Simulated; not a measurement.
# Sr4Co2O6Cl2, a composed functional: a self-consistent calculation at fixed positions

Program: an electronic-structure code (development build), plane waves with its own PAW datasets. The cell is a known structure type with other elements put in, at an estimated volume. It was generated, and needn't be a real material.

## Input

Lengths are in Å, energies in eV and positions fractional. Keys for the starting density, mixing and convergence are left out.

```yaml
crystal:
  lattice:
    - [3.82499952, 0.0, 0.0]
    - [0.0, 3.82499952, 0.0]
    - [0.0, 0.0, 14.69479434]
  atoms:
    - { symbol: Sr, position: [0.25, 0.25, 0.0913] }
    - { symbol: Sr, position: [0.75, 0.75, 0.9087] }
    - { symbol: Sr, position: [0.25, 0.25, 0.344] }
    - { symbol: Sr, position: [0.75, 0.75, 0.656] }
    - { symbol: Co, position: [0.75, 0.75, 0.2126] }
    - { symbol: Co, position: [0.25, 0.25, 0.7874] }
    - { symbol: O, position: [0.75, 0.25, 0.2311] }
    - { symbol: O, position: [0.25, 0.75, 0.2311] }
    - { symbol: O, position: [0.25, 0.75, 0.7689] }
    - { symbol: O, position: [0.75, 0.25, 0.7689] }
    - { symbol: O, position: [0.75, 0.75, 0.0759] }
    - { symbol: O, position: [0.25, 0.25, 0.9241] }
    - { symbol: Cl, position: [0.75, 0.75, 0.42521] }
    - { symbol: Cl, position: [0.25, 0.25, 0.57479] }
kpoints:
  mp_grid: { grid: [5, 5, 2], shift: [0.0, 0.0, 0.5] }
magnetization:
  spin_polarized: false
scf:
  occupations: { method: fermi_dirac }
  lower_state_search: "off"
hamiltonian:
  pseudopotentials: { kind: paw }
  xc: { exchange: slater, correlation: lda }
basis:
  ecutwfc: 420
```

## Result

- Free energy: -29337.6583 eV per cell, -2095.5470 eV per atom (its zero depends on the PAW datasets)
- Energy extrapolated to zero smearing: -29337.4950 eV per cell
- Valence electrons: 124
- k-points at the start of the run: 6
- Spin: not polarised

Electrons near each atom are the smooth valence density's integral over a sphere (radii in Å: Sr 1.40, Co 1.39, O 0.95, Cl 1.28). The spheres may overlap, only waves up to 11 Å⁻¹ are summed, and the values aren't ionic charges.

| Atom | Electrons |
|---|---|
| Sr 1 | 8.08 |
| Sr 2 | 8.08 |
| Sr 3 | 8.11 |
| Sr 4 | 8.11 |
| Co 5 | 17.30 |
| Co 6 | 17.30 |
| O 7 | 5.63 |
| O 8 | 5.63 |
| O 9 | 5.63 |
| O 10 | 5.63 |
| O 11 | 5.55 |
| O 12 | 5.55 |
| Cl 13 | 6.23 |
| Cl 14 | 6.23 |

Long-wave Fourier components of the smooth valence density, as its integral over the cell times exp(-iG·r), in electrons:

| h k l | d, Å | Re | Im |
|---|---|---|---|
| 0 0 1 | 14.695 | 14.5 | 0.00 |
| 0 0 2 | 7.347 | -36.3 | 0.00 |
| 0 0 3 | 4.898 | -15.3 | 0.00 |
| 0 1 1 | 3.702 | 19.2 | 0.00 |
| 0 1 -1 | 3.702 | -19.2 | 0.00 |
| 1 0 1 | 3.702 | 19.2 | 0.00 |
| 1 0 -1 | 3.702 | -19.2 | 0.00 |
| 0 0 4 | 3.674 | 12.0 | 0.00 |
| 0 1 2 | 3.393 | 13.3 | 0.00 |
| 0 1 -2 | 3.393 | -13.3 | 0.00 |
| 1 0 2 | 3.393 | 13.3 | 0.00 |
| 1 0 -2 | 3.393 | -13.3 | 0.00 |
| 0 1 3 | 3.015 | -14.0 | 0.00 |
| 0 1 -3 | 3.015 | 14.0 | 0.00 |

This state isn't known to be the ground state.
